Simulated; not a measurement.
# Co4Er4Si4, PBE: a self-consistent calculation at fixed positions

Program: an electronic-structure code (development build), plane waves with its own PAW datasets. The cell is a known structure type with other elements put in, then strained and with its atoms displaced. It was generated, and needn't be a real material.

## Input

Lengths are in Å, energies in eV and positions fractional. Keys for the starting density, mixing and convergence are left out.

```yaml
crystal:
  lattice:
    - [6.521907, -0.078292, 0.014205]
    - [-0.048804, 4.029479, -0.026443]
    - [0.014856, -0.044363, 6.844997]
  atoms:
    - { symbol: Co, position: [0.346281, 0.258654, 0.444602] }
    - { symbol: Co, position: [0.148094, 0.768932, 0.92221] }
    - { symbol: Co, position: [0.854975, 0.250689, 0.068403] }
    - { symbol: Co, position: [0.656722, 0.742313, 0.544584] }
    - { symbol: Er, position: [0.997445, 0.258529, 0.708405] }
    - { symbol: Er, position: [0.510952, 0.724548, 0.200213] }
    - { symbol: Er, position: [0.514587, 0.257606, 0.808222] }
    - { symbol: Er, position: [0.986303, 0.766251, 0.321674] }
    - { symbol: Si, position: [0.216299, 0.2004, 0.118862] }
    - { symbol: Si, position: [0.283217, 0.728525, 0.610427] }
    - { symbol: Si, position: [0.71449, 0.264627, 0.390483] }
    - { symbol: Si, position: [0.799077, 0.729908, 0.914253] }
kpoints:
  mp_grid: { grid: [3, 5, 3], shift: [0.5, 0.5, 0.5] }
magnetization:
  spin_polarized: false
scf:
  occupations: { method: fermi_dirac }
  lower_state_search: "off"
hamiltonian:
  pseudopotentials: { kind: paw }
  xc: pbe
basis:
  ecutwfc: 420
```

## Result

- Free energy: -71397.7229 eV per cell, -5949.8102 eV per atom (its zero depends on the PAW datasets)
- Energy extrapolated to zero smearing: -71396.6610 eV per cell
- Valence electrons: 172
- k-points at the start of the run: 23
- Spin: not polarised

Electrons near each atom are the smooth valence density's integral over a sphere (radii in Å: Co 1.39, Er 1.40, Si 1.40). The spheres may overlap, only waves up to 11 Å⁻¹ are summed, and the values aren't ionic charges.

| Atom | Electrons |
|---|---|
| Co 1 | 17.05 |
| Co 2 | 17.11 |
| Co 3 | 17.17 |
| Co 4 | 17.09 |
| Er 5 | 20.37 |
| Er 6 | 20.38 |
| Er 7 | 20.25 |
| Er 8 | 20.35 |
| Si 9 | 3.72 |
| Si 10 | 3.82 |
| Si 11 | 3.92 |
| Si 12 | 3.90 |

Long-wave Fourier components of the smooth valence density, as its integral over the cell times exp(-iG·r), in electrons:

| h k l | d, Å | Re | Im |
|---|---|---|---|
| 0 0 1 | 6.845 | -2.15 | 0.24 |
| 1 0 0 | 6.520 | 1.74 | 5.10 |
| 1 0 1 | 4.731 | 13.3 | 2.90 |
| 1 0 -1 | 4.711 | 5.40 | -2.44 |
| 0 1 0 | 4.028 | -2.67 | -0.26 |
| 0 1 -1 | 3.491 | -33.6 | -3.87 |
| 1 -1 0 | 3.465 | 7.43 | -2.20 |
| 0 1 1 | 3.452 | 36.7 | -4.32 |
| 0 0 2 | 3.422 | -8.59 | 8.11 |
| 1 1 0 | 3.391 | 4.28 | -1.85 |
| 2 0 0 | 3.260 | 38.8 | -1.28 |
| 1 -1 1 | 3.108 | -31.9 | -8.06 |
| 1 -1 -1 | 3.075 | -38.1 | 8.75 |
| 1 1 -1 | 3.049 | 38.0 | -5.46 |

This state isn't known to be the ground state.
